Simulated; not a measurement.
# SnLuPd2, PBE: a self-consistent calculation at fixed positions

Program: an electronic-structure code (development build), plane waves with its own PAW datasets. The cell is strained, with displaced atoms. It was generated, and needn't be a real material.

## Input

Lengths are in Å, energies in eV and positions fractional. Keys for the starting density, mixing and convergence are left out.

```yaml
crystal:
  lattice:
    - [-0.086505, 3.340196, 3.351225]
    - [3.345493, 0.000597, 3.264122]
    - [3.409705, 3.317305, -0.063614]
  atoms:
    - { symbol: Sn, position: [0.453157, 0.511823, 0.496117] }
    - { symbol: Lu, position: [0.988954, 0.015512, 0.978198] }
    - { symbol: Pd, position: [0.226094, 0.228408, 0.286579] }
    - { symbol: Pd, position: [0.753811, 0.759834, 0.757516] }
kpoints:
  mp_grid: { grid: [5, 5, 5], shift: [0.5, 0.5, 0.0] }
magnetization:
  spin_polarized: false
scf:
  occupations: { method: fermi_dirac }
  lower_state_search: "off"
hamiltonian:
  pseudopotentials: { kind: paw }
  xc: pbe
basis:
  ecutwfc: 420
```

## Result

- Free energy: -34705.5541 eV per cell, -8676.3885 eV per atom (its zero depends on the PAW datasets)
- Energy extrapolated to zero smearing: -34705.5230 eV per cell
- Valence electrons: 75
- k-points at the start of the run: 63
- Spin: not polarised

Electrons near each atom are the smooth valence density's integral over a sphere (radii in Å: Sn 1.40, Lu 1.40, Pd 1.40). The spheres may overlap, only waves up to 11 Å⁻¹ are summed, and the values aren't ionic charges.

| Atom | Electrons |
|---|---|
| Sn 1 | 12.32 |
| Lu 2 | 22.97 |
| Pd 3 | 17.37 |
| Pd 4 | 17.36 |

Long-wave Fourier components of the smooth valence density, as its integral over the cell times exp(-iG·r), in electrons:

| h k l | d, Å | Re | Im |
|---|---|---|---|
| 1 0 0 | 3.957 | 12.5 | -1.37 |
| 0 0 1 | 3.921 | 6.99 | 2.80 |
| 1 1 1 | 3.825 | 7.21 | -0.14 |
| 0 1 0 | 3.824 | 12.3 | -1.07 |
| 0 1 1 | 3.418 | 1.94 | 2.90 |
| 1 1 0 | 3.337 | 2.18 | -1.06 |
| 1 0 1 | 3.328 | 1.08 | 8.45 |
| 1 0 -1 | 2.443 | 39.8 | 4.54 |
| 1 -1 0 | 2.392 | 39.3 | 5.25 |
| 1 1 2 | 2.377 | 38.7 | 1.97 |
| 2 1 1 | 2.365 | 38.0 | 6.29 |
| 0 1 -1 | 2.349 | 38.1 | -0.83 |
| 1 2 1 | 2.336 | 38.5 | 1.20 |
| 1 -1 -1 | 2.083 | 6.68 | -1.68 |

This state isn't known to be the ground state.
